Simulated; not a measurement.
# Ba2Ag2Bi2, HSE06: a self-consistent calculation at fixed positions

Program: an electronic-structure code (development build), plane waves with its own PAW datasets. The cell is strained, with displaced atoms. It was generated, and needn't be a real material.

## Input

Lengths are in Å, energies in eV and positions fractional. Keys for the starting density, mixing and convergence are left out.

```yaml
crystal:
  lattice:
    - [5.051546, 0.115079, -0.015632]
    - [-2.426112, 4.25078, 0.203536]
    - [-0.028861, 0.417267, 9.714071]
  atoms:
    - { symbol: Ba, position: [0.02388, 0.017941, 0.996934] }
    - { symbol: Ba, position: [0.999143, 0.992321, 0.501761] }
    - { symbol: Ag, position: [0.316738, 0.66399, 0.252316] }
    - { symbol: Ag, position: [0.682685, 0.328635, 0.751048] }
    - { symbol: Bi, position: [0.341588, 0.654456, 0.747721] }
    - { symbol: Bi, position: [0.655226, 0.322455, 0.243319] }
kpoints:
  mp_grid: { grid: [3, 3, 1], shift: [0, 0, 0] }
magnetization:
  spin_polarized: false
scf:
  occupations: { method: fermi_dirac }
hamiltonian:
  pseudopotentials: { kind: paw }
  xc: hse06
basis:
  ecutwfc: 420
```

## Result

The hybrid ran on the mesh above. Its free energy and density were then corrected to a 4×4×2 mesh, by adding the change that a PBE run showed between the two meshes.

- Free energy: -51901.3190 eV per cell, -8650.2198 eV per atom (its zero depends on the PAW datasets)
- Valence electrons: 88
- k-points at the start of the run: 5
- Spin: not polarised

Electrons near each atom are the smooth valence density's integral over a sphere (radii in Å: Ba 1.40, Ag 1.40, Bi 1.40). The spheres may overlap, only waves up to 11 Å⁻¹ are summed, and the values aren't ionic charges.

| Atom | Electrons |
|---|---|
| Ba 1 | 7.31 |
| Ba 2 | 7.31 |
| Ag 3 | 18.04 |
| Ag 4 | 18.04 |
| Bi 5 | 12.96 |
| Bi 6 | 12.95 |

Long-wave Fourier components of the smooth valence density, as the integral over the cell of the density times exp(-iG·r), in electrons:

| h k l | d, Å | Re | Im |
|---|---|---|---|
| 0 0 1 | 9.685 | 0.25 | 0.28 |
| 0 0 2 | 4.842 | -42.8 | -0.52 |
| 1 0 0 | 4.442 | -13.6 | -0.98 |
| 0 1 0 | 4.293 | -15.1 | -1.50 |
| 1 -1 0 | 4.266 | -16.7 | 0.54 |
| 1 0 1 | 4.096 | -10.2 | 0.24 |
| 0 1 1 | 4.060 | 8.10 | -2.19 |
| 1 0 -1 | 3.981 | 9.95 | -0.28 |
| 1 -1 -1 | 3.980 | -5.73 | -1.53 |
| 1 -1 1 | 3.831 | 5.71 | 0.03 |
| 0 1 -1 | 3.802 | -8.41 | -1.03 |
| 0 1 2 | 3.363 | 30.0 | 0.93 |
| 1 0 2 | 3.337 | 29.5 | -0.05 |
| 1 -1 -2 | 3.286 | 32.1 | -1.36 |

This state isn't known to be the ground state.
